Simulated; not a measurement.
# H4PtNa2, PBE: a self-consistent calculation at fixed positions

Program: an electronic-structure code (development build), plane waves with its own PAW datasets. The cell matches entry 8104240 of the Crystallography Open Database, at 1.030 times its volume per atom.

## Input

Lengths are in Å, energies in eV and positions fractional. Keys for the starting density, mixing and convergence are left out.

```yaml
crystal:
  lattice:
    - [-2.660693, 2.660693, 3.433152]
    - [2.660693, -2.660693, 3.433152]
    - [2.660693, 2.660693, -3.433152]
  atoms:
    - { symbol: H, position: [0.214, 0.214, 0.428] }
    - { symbol: H, position: [0.214, 0.786, 0.0] }
    - { symbol: H, position: [0.786, 0.786, 0.572] }
    - { symbol: H, position: [0.786, 0.214, 0.0] }
    - { symbol: Pt, position: [0.0, 0.0, 0.0] }
    - { symbol: Na, position: [0.75, 0.25, 0.5] }
    - { symbol: Na, position: [0.25, 0.75, 0.5] }
kpoints:
  mp_grid: { grid: [4, 4, 5], shift: [0.0, 0.0, 0.0] }
magnetization:
  spin_polarized: false
scf:
  occupations: { method: fermi_dirac }
  lower_state_search: "off"
hamiltonian:
  pseudopotentials: { kind: paw }
  xc: pbe
basis:
  ecutwfc: 420
```

## Result

- Free energy: -15561.8604 eV per cell, -2223.1229 eV per atom (its zero depends on the PAW datasets)
- Energy extrapolated to zero smearing: -15561.8604 eV per cell
- Valence electrons: 40
- k-points at the start of the run: 27
- Spin: not polarised

Electrons near each atom are the smooth valence density's integral over a sphere (radii in Å: H 0.66, Pt 1.40, Na 1.40). The spheres may overlap, only waves up to 11 Å⁻¹ are summed, and the values aren't ionic charges.

| Atom | Electrons |
|---|---|
| H 1 | 0.73 |
| H 2 | 0.73 |
| H 3 | 0.73 |
| H 4 | 0.73 |
| Pt 5 | 17.48 |
| Na 6 | 8.24 |
| Na 7 | 8.24 |

Long-wave Fourier components of the smooth valence density, as its integral over the cell times exp(-iG·r), in electrons:

| h k l | d, Å | Re | Im |
|---|---|---|---|
| 0 1 0 | 4.206 | 14.6 | 0.00 |
| 0 1 -1 | 4.206 | 14.6 | 0.00 |
| 1 0 0 | 4.206 | 14.6 | 0.00 |
| 1 0 -1 | 4.206 | 14.6 | 0.00 |
| 0 0 1 | 3.763 | -1.34 | 0.00 |
| 1 -1 0 | 3.763 | -1.34 | 0.00 |
| 1 1 -1 | 3.433 | 1.28 | 0.00 |
| 1 -1 1 | 2.661 | 19.9 | 0.00 |
| 1 -1 -1 | 2.661 | 19.9 | 0.00 |
| 0 2 -1 | 2.536 | 21.4 | 0.00 |
| 1 1 0 | 2.536 | 21.4 | 0.00 |
| 1 1 -2 | 2.536 | 21.4 | 0.00 |
| 2 0 -1 | 2.536 | 21.4 | 0.00 |
| 0 1 1 | 2.249 | 7.16 | 0.00 |

This state isn't known to be the ground state.
